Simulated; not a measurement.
# Sm2O2Cl2, a composed functional: a self-consistent calculation at fixed positions

Program: an electronic-structure code (development build), plane waves with its own PAW datasets. The cell is strained, with displaced atoms. It was generated, and needn't be a real material.

## Input

Lengths are in Å, energies in eV and positions fractional. Keys for the starting density, mixing and convergence are left out.

```yaml
crystal:
  lattice:
    - [4.099628, -0.032312, -0.061719]
    - [-0.032312, 4.02668, 0.016732]
    - [-0.104173, 0.028242, 6.703563]
  atoms:
    - { symbol: Sm, position: [0.029705, 0.50822, 0.221804] }
    - { symbol: Sm, position: [0.463939, 0.003106, 0.843466] }
    - { symbol: O, position: [0.985879, 0.968605, 0.985724] }
    - { symbol: O, position: [0.506312, 0.476686, 0.003906] }
    - { symbol: Cl, position: [0.911641, 0.510816, 0.573743] }
    - { symbol: Cl, position: [0.449987, 0.068333, 0.36523] }
kpoints:
  mp_grid: { grid: [5, 5, 3], shift: [0.0, 0.5, 0.0] }
magnetization:
  spin_polarized: false
scf:
  occupations: { method: methfessel_paxton, width: 0.0171 }
  lower_state_search: "off"
hamiltonian:
  pseudopotentials: { kind: paw }
  xc: { exchange: { b88: 0.26, rpbe: 0.74 }, correlation: lda }
basis:
  ecutwfc: 420
```

## Result

- Free energy: -20020.2925 eV per cell, -3336.7154 eV per atom (its zero depends on the PAW datasets)
- Energy extrapolated to zero smearing: -20020.2925 eV per cell
- Valence electrons: 58
- k-points at the start of the run: 38
- Spin: not polarised

Electrons near each atom are the smooth valence density's integral over a sphere (radii in Å: Sm 1.40, O 0.95, Cl 1.28). The spheres may overlap, only waves up to 11 Å⁻¹ are summed, and the values aren't ionic charges.

| Atom | Electrons |
|---|---|
| Sm 1 | 13.73 |
| Sm 2 | 13.76 |
| O 3 | 5.70 |
| O 4 | 5.70 |
| Cl 5 | 6.40 |
| Cl 6 | 6.37 |

Long-wave Fourier components of the smooth valence density, as its integral over the cell times exp(-iG·r), in electrons:

| h k l | d, Å | Re | Im |
|---|---|---|---|
| 0 0 1 | 6.701 | 12.0 | -3.56 |
| 1 0 0 | 4.098 | -0.35 | -2.80 |
| 0 1 0 | 4.026 | -0.52 | -1.09 |
| 1 0 -1 | 3.544 | -2.20 | 10.3 |
| 0 1 1 | 3.463 | 3.96 | 14.7 |
| 1 0 1 | 3.450 | -6.21 | -14.2 |
| 0 1 -1 | 3.439 | 5.80 | -12.4 |
| 0 0 2 | 3.350 | -0.89 | 6.98 |
| 1 -1 0 | 2.895 | -12.9 | -6.57 |
| 1 1 0 | 2.850 | -13.8 | 0.80 |
| 1 -1 -1 | 2.684 | 4.68 | -1.34 |
| 1 1 -1 | 2.637 | 3.20 | -0.32 |
| 1 0 -2 | 2.634 | -5.48 | 16.7 |
| 1 -1 1 | 2.631 | 8.25 | 2.88 |

A later search on this cell and these settings reached a state 1.0 meV per atom lower, so the state above isn't the ground state.
